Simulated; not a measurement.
# TiCr3N, a composed functional: a self-consistent calculation at fixed positions

Program: an electronic-structure code (development build), plane waves with its own PAW datasets. The cell is a known structure type with other elements put in, at an estimated volume. It was generated, and needn't be a real material.

## Input

Lengths are in Å, energies in eV and positions fractional. Keys for the starting density, mixing and convergence are left out.

```yaml
crystal:
  lattice:
    - [3.746963, 0.0, 0.0]
    - [0.0, 3.746963, 0.0]
    - [0.0, 0.0, 3.746963]
  atoms:
    - { symbol: Ti, position: [0.0, 0.0, 0.0], spin: 1.0 }
    - { symbol: Cr, position: [0.0, 0.5, 0.5], spin: 3.0 }
    - { symbol: Cr, position: [0.5, 0.0, 0.5], spin: 3.0 }
    - { symbol: Cr, position: [0.5, 0.5, 0.0], spin: 3.0 }
    - { symbol: "N", position: [0.5, 0.5, 0.5] }
kpoints:
  mp_grid: { grid: [5, 5, 5], shift: [0, 0, 0] }
magnetization:
  spin_polarized: true
scf:
  occupations: { method: fermi_dirac }
hamiltonian:
  pseudopotentials: { kind: paw }
  xc:
    exchange: pbe
    correlation: pbe
    exx: [{ coeff: 0.197, omega: 0.422 }, { coeff: 0.083 }]
basis:
  ecutwfc: 420
```

## Result

- Free energy: -13013.4588 eV per cell, -2602.6918 eV per atom (its zero depends on the PAW datasets)
- Energy extrapolated to zero smearing: -13013.4331 eV per cell
- Valence electrons: 59
- k-points at the start of the run: 10
- Spin: collinear
- Total spin moment of the cell: about 4.7 μB

Electrons near each atom are the smooth valence density's integral over a sphere (radii in Å: Ti 1.40, Cr 1.40, N 1.02). The spheres may overlap, only waves up to 11 Å⁻¹ are summed, and the values aren't ionic charges. The spin moments are the program's own, from other spheres that don't overlap.

| Atom | Electrons | Spin moment, μB |
|---|---|---|
| Ti 1 | 11.30 | -0.68 |
| Cr 2 | 14.51 | 1.52 |
| Cr 3 | 14.51 | 1.52 |
| Cr 4 | 14.51 | 1.52 |
| N 5 | 5.49 | -0.17 |

Long-wave Fourier components of the smooth valence density, as its integral over the cell times exp(-iG·r), in electrons:

| h k l | d, Å | Re | Im |
|---|---|---|---|
| 0 0 1 | 3.747 | -5.92 | 0.00 |
| 0 1 0 | 3.747 | -5.92 | 0.00 |
| 1 0 0 | 3.747 | -5.92 | 0.00 |
| 0 1 1 | 2.650 | 0.87 | 0.00 |
| 0 1 -1 | 2.650 | 0.87 | 0.00 |
| 1 0 1 | 2.650 | 0.87 | 0.00 |
| 1 0 -1 | 2.650 | 0.87 | 0.00 |
| 1 1 0 | 2.650 | 0.87 | 0.00 |
| 1 -1 0 | 2.650 | 0.87 | 0.00 |
| 1 1 1 | 2.163 | 24.2 | 0.00 |
| 1 1 -1 | 2.163 | 24.2 | 0.00 |
| 1 -1 1 | 2.163 | 24.2 | 0.00 |
| 1 -1 -1 | 2.163 | 24.2 | 0.00 |
| 0 0 2 | 1.873 | 24.5 | 0.00 |

This state isn't known to be the ground state.
